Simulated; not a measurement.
# Pr4Co4Al2C2, PBE: a self-consistent calculation at fixed positions

Program: an electronic-structure code (development build), plane waves with its own PAW datasets. The cell is strained, with displaced atoms. It was generated, and needn't be a real material.

## Input

Lengths are in Å, energies in eV and positions fractional. Keys for the starting density, mixing and convergence are left out.

```yaml
crystal:
  lattice:
    - [-1.964935, 2.970123, 4.4125]
    - [5.934224, 3.00329, 4.40797]
    - [1.989496, 2.917189, -4.364433]
  atoms:
    - { symbol: Pr, position: [0.826835, 0.359557, 0.804153] }
    - { symbol: Pr, position: [0.356841, 0.840592, 0.794085] }
    - { symbol: Pr, position: [0.652895, 0.14844, 0.180996] }
    - { symbol: Pr, position: [0.157449, 0.649272, 0.177351] }
    - { symbol: Co, position: [0.289906, 0.99313, 0.291108] }
    - { symbol: Co, position: [0.791341, 0.491127, 0.275654] }
    - { symbol: Co, position: [0.696768, 0.003041, 0.70632] }
    - { symbol: Co, position: [0.180654, 0.518057, 0.694964] }
    - { symbol: Al, position: [0.246964, 0.263004, 0.490534] }
    - { symbol: Al, position: [0.749509, 0.745233, 0.51038] }
    - { symbol: C, position: [0.004647, 0.99852, 0.003048] }
    - { symbol: C, position: [0.535002, 0.47627, 0.028934] }
kpoints:
  mp_grid: { grid: [4, 3, 4], shift: [0.5, 0.0, 0.5] }
magnetization:
  spin_polarized: false
scf:
  occupations: { method: fermi_dirac }
  lower_state_search: "off"
hamiltonian:
  pseudopotentials: { kind: paw }
  xc: pbe
basis:
  ecutwfc: 420
```

## Result

- Free energy: -49820.4907 eV per cell, -4151.7076 eV per atom (its zero depends on the PAW datasets)
- Energy extrapolated to zero smearing: -49819.6484 eV per cell
- Valence electrons: 134
- k-points at the start of the run: 24
- Spin: not polarised

Electrons near each atom are the smooth valence density's integral over a sphere (radii in Å: Pr 1.40, Co 1.39, Al 1.40, C 1.06). The spheres may overlap, only waves up to 11 Å⁻¹ are summed, and the values aren't ionic charges.

| Atom | Electrons |
|---|---|
| Pr 1 | 10.52 |
| Pr 2 | 10.48 |
| Pr 3 | 10.52 |
| Pr 4 | 10.52 |
| Co 5 | 17.53 |
| Co 6 | 17.90 |
| Co 7 | 17.37 |
| Co 8 | 17.21 |
| Al 9 | 2.54 |
| Al 10 | 2.65 |
| C 11 | 4.16 |
| C 12 | 4.41 |

Long-wave Fourier components of the smooth valence density, as its integral over the cell times exp(-iG·r), in electrons:

| h k l | d, Å | Re | Im |
|---|---|---|---|
| 0 1 0 | 7.199 | -1.15 | 1.62 |
| 1 1 0 | 4.925 | 0.19 | -0.95 |
| 0 0 1 | 4.852 | 1.06 | -0.49 |
| 1 0 -1 | 4.704 | 1.00 | 2.97 |
| 0 1 1 | 4.561 | -3.41 | -0.65 |
| 1 0 0 | 4.556 | 0.04 | 1.90 |
| 1 1 -1 | 4.387 | 42.9 | 2.14 |
| 1 2 0 | 3.704 | -1.14 | 0.06 |
| 0 1 -1 | 3.640 | 1.51 | -1.44 |
| 1 -1 -1 | 3.603 | 46.6 | 1.08 |
| 0 2 0 | 3.600 | 49.5 | -0.07 |
| 0 2 1 | 3.292 | -25.9 | -1.93 |
| 1 -1 0 | 3.267 | -37.9 | -2.71 |
| 1 2 -1 | 3.206 | -0.56 | 2.58 |

This state isn't known to be the ground state.
